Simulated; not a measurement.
# Br2RuNiO5, r2SCAN: a self-consistent calculation at fixed positions

Program: an electronic-structure code (development build), plane waves with its own PAW datasets. The cell is a known structure type with other elements put in, then strained and with its atoms displaced. It was generated, and needn't be a real material.

## Input

Lengths are in Å, energies in eV and positions fractional. Keys for the starting density, mixing and convergence are left out.

```yaml
crystal:
  lattice:
    - [0.021327, 5.503667, -0.026389]
    - [3.739046, 0.013917, -0.132399]
    - [2.079824, 2.784757, -5.478659]
  atoms:
    - { symbol: Br, position: [0.75311, 0.207539, 0.600979] }
    - { symbol: Br, position: [0.320715, 0.792501, 0.376526] }
    - { symbol: Ru, position: [0.030232, 0.975246, 0.967588] }
    - { symbol: Ni, position: [0.519125, 0.508325, 0.975989] }
    - { symbol: O, position: [0.083075, 0.380187, 0.294538] }
    - { symbol: O, position: [0.583906, 0.360379, 0.323221] }
    - { symbol: O, position: [0.877452, 0.681418, 0.704626] }
    - { symbol: O, position: [0.423084, 0.64099, 0.693516] }
    - { symbol: O, position: [0.543654, 0.981944, 0.946583] }
kpoints:
  mp_grid: { grid: [4, 5, 4], shift: [0.0, 0.5, 0.0] }
magnetization:
  spin_polarized: false
scf:
  occupations: { method: methfessel_paxton, width: 0.0196 }
  lower_state_search: "off"
hamiltonian:
  pseudopotentials: { kind: paw }
  xc: r2scan
basis:
  ecutwfc: 500
```

## Result

- Free energy: -20141.4419 eV per cell, -2237.9380 eV per atom (its zero depends on the PAW datasets)
- Energy extrapolated to zero smearing: -20141.4419 eV per cell
- Valence electrons: 78
- k-points at the start of the run: 42
- Spin: not polarised

Electrons near each atom are the smooth valence density's integral over a sphere (radii in Å: Br 1.40, Ru 1.40, Ni 1.38, O 0.95). The spheres may overlap, only waves up to 11 Å⁻¹ are summed, and the values aren't ionic charges.

| Atom | Electrons |
|---|---|
| Br 1 | 6.56 |
| Br 2 | 5.95 |
| Ru 3 | 14.36 |
| Ni 4 | 18.45 |
| O 5 | 5.55 |
| O 6 | 5.43 |
| O 7 | 5.56 |
| O 8 | 5.47 |
| O 9 | 5.81 |

Long-wave Fourier components of the smooth valence density, as its integral over the cell times exp(-iG·r), in electrons:

| h k l | d, Å | Re | Im |
|---|---|---|---|
| 0 0 1 | 5.389 | 19.1 | 6.56 |
| 1 0 1 | 4.920 | -12.7 | -1.56 |
| 1 0 0 | 4.883 | -11.1 | 2.52 |
| 0 1 1 | 3.608 | -7.11 | 6.03 |
| 0 1 0 | 3.450 | -8.77 | 4.18 |
| 1 1 1 | 3.099 | 13.2 | 1.50 |
| 1 -1 0 | 3.078 | 15.1 | -1.31 |
| 1 0 2 | 3.021 | -3.87 | -3.14 |
| 1 0 -1 | 2.996 | -1.45 | 1.61 |
| 1 1 2 | 2.765 | 20.6 | 3.25 |
| 2 0 1 | 2.752 | 13.4 | -6.42 |
| 1 -1 -1 | 2.738 | 19.7 | -8.00 |
| 0 0 2 | 2.694 | 11.6 | 10.4 |
| 0 1 2 | 2.687 | 9.42 | 1.55 |

This state isn't known to be the ground state.
